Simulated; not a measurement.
# Cu2O4Rb2, a composed functional +U: a self-consistent calculation at fixed positions

Program: an electronic-structure code (development build), plane waves with its own PAW datasets. The cell is a slab in vacuum. It was generated, and needn't be a real material.

## Input

Lengths are in Å, energies in eV and positions fractional. Keys for the starting density, mixing and convergence are left out.

```yaml
crystal:
  lattice:
    - [4.744359, 0.0, 0.0]
    - [2.008804, -8.609956, 0.0]
    - [0.0, 0.0, 19.70148345]
  atoms:
    - { symbol: Cu, position: [0.923786, 0.085464, 0.46109985], spin: 1.0 }
    - { symbol: Cu, position: [0.800567, 0.328652, 0.55534958], spin: 1.0 }
    - { symbol: O, position: [0.811288, 0.337042, 0.45982353] }
    - { symbol: O, position: [0.041592, 0.89181, 0.43143959] }
    - { symbol: O, position: [0.947466, 0.104435, 0.55089623] }
    - { symbol: O, position: [0.666577, 0.573471, 0.56856041] }
    - { symbol: Rb, position: [0.53435, 0.910162, 0.53184854] }
    - { symbol: Rb, position: [0.202729, 0.560067, 0.47178556] }
kpoints:
  mp_grid: { grid: [4, 2, 1], shift: [0.5, 0.5, 0.0] }
magnetization:
  spin_polarized: true
scf:
  occupations: { method: fermi_dirac }
hamiltonian:
  pseudopotentials: { kind: paw }
  xc: { exchange: { rpw86: 0.19, b88: 0.81 }, correlation: vwn5 }
  hubbard:
    projectors: all-electron-ortho-atomic
    sites: [{ species: Cu, l: d, u_eff: 1.49 }]
efield:
  axis: 3
  dipole_correction: true
  amplitude: -0.027
basis:
  ecutwfc: 420
```

## Result

- Free energy: -22298.2963 eV per cell, -2787.2870 eV per atom (its zero depends on the PAW datasets)
- Energy extrapolated to zero smearing: -22298.2432 eV per cell
- Valence electrons: 80
- k-points at the start of the run: 4
- Spin: collinear
- Total spin moment of the cell: about 0.0 μB

Electrons near each atom are the smooth valence density's integral over a sphere (radii in Å: Cu 1.40, O 0.95, Rb 1.40). The spheres may overlap, only waves up to 11 Å⁻¹ are summed, and the values aren't ionic charges. The spin moments are the program's own, from other spheres that don't overlap.

| Atom | Electrons | Spin moment, μB |
|---|---|---|
| Cu 1 | 19.18 | -0.02 |
| Cu 2 | 18.60 | 0.27 |
| O 3 | 5.48 | 0.19 |
| O 4 | 5.49 | 0.12 |
| O 5 | 5.59 | 0.05 |
| O 6 | 5.36 | -0.63 |
| Rb 7 | 7.47 | 0.00 |
| Rb 8 | 7.44 | 0.00 |

Long-wave Fourier components of the smooth valence density, as its integral over the cell times exp(-iG·r), in electrons:

| h k l | d, Å | Re | Im |
|---|---|---|---|
| 0 0 1 | 19.701 | -75.5 | 2.42 |
| 0 0 2 | 9.851 | 63.1 | -4.14 |
| 0 1 0 | 8.610 | 7.24 | -20.4 |
| 0 1 1 | 7.889 | -3.97 | 13.4 |
| 0 1 -1 | 7.889 | -10.3 | 25.6 |
| 0 0 3 | 6.567 | -45.1 | 4.63 |
| 0 1 2 | 6.483 | 1.21 | -5.89 |
| 0 1 -2 | 6.483 | 12.5 | -27.9 |
| 0 1 3 | 5.222 | 0.53 | -1.09 |
| 0 1 -3 | 5.222 | -13.2 | 26.7 |
| 0 0 4 | 4.925 | 24.6 | -3.68 |
| 1 0 0 | 4.620 | 25.5 | 28.9 |
| 1 1 0 | 4.522 | 36.2 | -18.2 |
| 1 0 1 | 4.498 | -30.7 | -32.6 |

This state isn't known to be the ground state.
